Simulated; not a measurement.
# Au11Sn16Li4, a composed functional: a self-consistent calculation at fixed positions

Program: an electronic-structure code (development build), plane waves with its own PAW datasets. The cell is a crystal's, with a point defect. It was generated, and needn't be a real material.

## Input

Lengths are in Å, energies in eV and positions fractional. Keys for the starting density, mixing and convergence are left out.

```yaml
crystal:
  lattice:
    - [6.548726, 3.718129, -0.108751]
    - [-2.284554, 3.894184, 0.076016]
    - [3.993021, 0.069886, 19.843705]
  atoms:
    - { symbol: Au, position: [0.497194, 0.175505, 0.347107] }
    - { symbol: Au, position: [0.998662, 0.684954, 0.345547] }
    - { symbol: Au, position: [0.912985, 0.422209, 0.843964] }
    - { symbol: Sn, position: [0.481716, 0.512773, 0.028016] }
    - { symbol: Sn, position: [0.980178, 0.02051, 0.030634] }
    - { symbol: Sn, position: [0.238005, 0.76016, 0.531777] }
    - { symbol: Sn, position: [0.727844, 0.262687, 0.528716] }
    - { symbol: Au, position: [0.418385, 0.593826, 0.164132] }
    - { symbol: Au, position: [0.914786, 0.094372, 0.166261] }
    - { symbol: Au, position: [0.168893, 0.80882, 0.662468] }
    - { symbol: Au, position: [0.66946, 0.321888, 0.667789] }
    - { symbol: Au, position: [0.430393, 0.247682, 0.48461] }
    - { symbol: Au, position: [0.932003, 0.722608, 0.483409] }
    - { symbol: Au, position: [0.345298, 0.988393, 0.985764] }
    - { symbol: Au, position: [0.841562, 0.502617, 0.978765] }
    - { symbol: Sn, position: [0.130158, 0.203561, 0.409595] }
    - { symbol: Sn, position: [0.632232, 0.698107, 0.406711] }
    - { symbol: Sn, position: [0.211424, 0.462826, 0.911695] }
    - { symbol: Sn, position: [0.716266, 0.959623, 0.909112] }
    - { symbol: Sn, position: [0.347744, 0.666683, 0.29792] }
    - { symbol: Sn, position: [0.859189, 0.135598, 0.292925] }
    - { symbol: Sn, position: [0.102622, 0.892953, 0.798963] }
    - { symbol: Sn, position: [0.595704, 0.394774, 0.797345] }
    - { symbol: Sn, position: [0.275959, 0.038815, 0.123524] }
    - { symbol: Sn, position: [0.774908, 0.557835, 0.123242] }
    - { symbol: Sn, position: [0.358278, 0.30741, 0.625614] }
    - { symbol: Sn, position: [0.857189, 0.828987, 0.622409] }
    - { symbol: Li, position: [0.060882, 0.605758, 0.209602] }
    - { symbol: Li, position: [0.56474, 0.097347, 0.211829] }
    - { symbol: Li, position: [0.482472, 0.863923, 0.712121] }
    - { symbol: Li, position: [0.971563, 0.353611, 0.710976] }
kpoints:
  mp_grid: { grid: [3, 4, 1], shift: [0.0, 0.0, 0.0] }
magnetization:
  spin_polarized: false
scf:
  occupations: { method: fermi_dirac }
  lower_state_search: "off"
hamiltonian:
  pseudopotentials: { kind: paw }
  xc: { exchange: slater, correlation: lyp }
basis:
  ecutwfc: 420
```

## Result

- Free energy: -234241.1690 eV per cell, -7556.1667 eV per atom (its zero depends on the PAW datasets)
- Energy extrapolated to zero smearing: -234240.9943 eV per cell
- Valence electrons: 445
- k-points at the start of the run: 7
- Spin: not polarised

Electrons near each atom are the smooth valence density's integral over a sphere (radii in Å: Au 1.40, Sn 1.40, Li 1.40). The spheres may overlap, only waves up to 11 Å⁻¹ are summed, and the values aren't ionic charges.

| Atom | Electrons |
|---|---|
| Au 1 | 18.00 |
| Au 2 | 18.03 |
| Au 3 | 18.04 |
| Sn 4 | 12.38 |
| Sn 5 | 12.34 |
| Sn 6 | 12.40 |
| Sn 7 | 12.38 |
| Au 8 | 18.09 |
| Au 9 | 18.13 |
| Au 10 | 18.10 |
| Au 11 | 18.10 |
| Au 12 | 18.05 |
| Au 13 | 18.02 |
| Au 14 | 17.98 |
| Au 15 | 18.03 |
| Sn 16 | 12.23 |
| Sn 17 | 12.24 |
| Sn 18 | 12.16 |
| Sn 19 | 12.19 |
| Sn 20 | 12.35 |
| Sn 21 | 12.39 |
| Sn 22 | 12.25 |
| Sn 23 | 12.25 |
| Sn 24 | 12.41 |
| Sn 25 | 12.38 |
| Sn 26 | 12.40 |
| Sn 27 | 12.39 |
| Li 28 | 2.87 |
| Li 29 | 2.86 |
| Li 30 | 2.77 |
| Li 31 | 2.90 |

Long-wave Fourier components of the smooth valence density, as the integral over the cell of the density times exp(-iG·r), in electrons:

| h k l | d, Å | Re | Im |
|---|---|---|---|
| 0 0 1 | 19.921 | -10.2 | -15.1 |
| 0 0 2 | 9.961 | 34.1 | 2.37 |
| 1 0 0 | 7.436 | 14.4 | 8.88 |
| 1 0 1 | 7.359 | 0.26 | 17.3 |
| 0 0 3 | 6.640 | 16.5 | -2.55 |
| 1 0 -1 | 6.630 | 15.9 | -4.95 |
| 1 0 2 | 6.470 | -15.7 | 9.88 |
| 1 0 -2 | 5.552 | 2.45 | -18.3 |
| 1 0 3 | 5.396 | -16.3 | -3.64 |
| 0 0 4 | 4.980 | -29.4 | 16.1 |
| 1 0 -3 | 4.604 | -11.2 | -15.1 |
| 0 1 0 | 4.501 | -13.3 | -3.65 |
| 1 0 4 | 4.479 | -8.84 | -12.3 |
| 0 1 -1 | 4.467 | -14.2 | 11.8 |

This state isn't known to be the ground state.
